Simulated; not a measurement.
# Bi4Se4Cl4, PBE: a self-consistent calculation at fixed positions

Program: an electronic-structure code (development build), plane waves with its own PAW datasets. The cell is a crystal's, with a point defect. It was generated, and needn't be a real material. It carries a charge of +1 e.

## Input

Lengths are in Å, energies in eV and positions fractional. Keys for the starting density, mixing and convergence are left out.

```yaml
crystal:
  lattice:
    - [7.909423, 0.046191, -0.081161]
    - [0.055867, 9.546683, 0.000642]
    - [-0.04058, 0.000265, 4.063345]
  atoms:
    - { symbol: Bi, position: [0.122549, 0.143763, 0.266031] }
    - { symbol: Bi, position: [0.840232, 0.870812, 0.759267] }
    - { symbol: Bi, position: [0.636324, 0.371202, 0.188366] }
    - { symbol: Bi, position: [0.336776, 0.651271, 0.781869] }
    - { symbol: Se, position: [0.834472, 0.012075, 0.242892] }
    - { symbol: Se, position: [0.233674, 0.944211, 0.680385] }
    - { symbol: Se, position: [0.326152, 0.42486, 0.273952] }
    - { symbol: Cl, position: [0.702915, 0.528578, 0.769275] }
    - { symbol: Cl, position: [0.512965, 0.795135, 0.21753] }
    - { symbol: Cl, position: [0.538847, 0.176563, 0.695792] }
    - { symbol: Cl, position: [0.992699, 0.715773, 0.204533] }
    - { symbol: Se, position: [0.011264, 0.301843, 0.794033] }
kpoints:
  mp_grid: { grid: [3, 2, 5], shift: [0.0, 0.0, 0.5] }
magnetization:
  spin_polarized: false
scf:
  occupations: { method: fermi_dirac, width: 0.0464 }
  lower_state_search: "off"
hamiltonian:
  pseudopotentials: { kind: paw }
  xc: pbe
total_charge: 1
basis:
  ecutwfc: 420
```

## Result

- Free energy: -75790.8182 eV per cell, -6315.9015 eV per atom (its zero depends on the PAW datasets)
- Energy extrapolated to zero smearing: -75790.7949 eV per cell
- Valence electrons: 151
- k-points at the start of the run: 16
- Spin: not polarised

Electrons near each atom are the smooth valence density's integral over a sphere (radii in Å: Bi 1.40, Se 1.40, Cl 1.28). The spheres may overlap, only waves up to 11 Å⁻¹ are summed, and the values aren't ionic charges.

| Atom | Electrons |
|---|---|
| Bi 1 | 12.80 |
| Bi 2 | 12.87 |
| Bi 3 | 12.76 |
| Bi 4 | 12.51 |
| Se 5 | 15.37 |
| Se 6 | 14.88 |
| Se 7 | 14.99 |
| Cl 8 | 6.30 |
| Cl 9 | 6.16 |
| Cl 10 | 6.14 |
| Cl 11 | 6.21 |
| Se 12 | 14.94 |

Long-wave Fourier components of the smooth valence density, as the integral over the cell of the density times exp(-iG·r), in electrons:

| h k l | d, Å | Re | Im |
|---|---|---|---|
| 0 1 0 | 9.546 | 8.60 | -9.02 |
| 1 0 0 | 7.908 | 10.3 | -7.36 |
| 1 1 0 | 6.125 | 25.2 | 0.21 |
| 1 -1 0 | 6.055 | 25.8 | 14.4 |
| 0 2 0 | 4.773 | 5.90 | 21.2 |
| 1 2 0 | 4.108 | -14.1 | 0.99 |
| 1 -2 0 | 4.065 | 4.00 | 2.57 |
| 0 0 1 | 4.063 | 3.50 | -1.03 |
| 2 0 0 | 3.954 | -13.4 | 9.93 |
| 0 1 1 | 3.739 | -24.5 | 3.24 |
| 0 1 -1 | 3.738 | 6.95 | -4.31 |
| 2 1 0 | 3.668 | -31.9 | -10.4 |
| 1 0 -1 | 3.644 | -5.13 | 3.26 |
| 2 -1 0 | 3.638 | 15.2 | 15.8 |

This state isn't known to be the ground state.
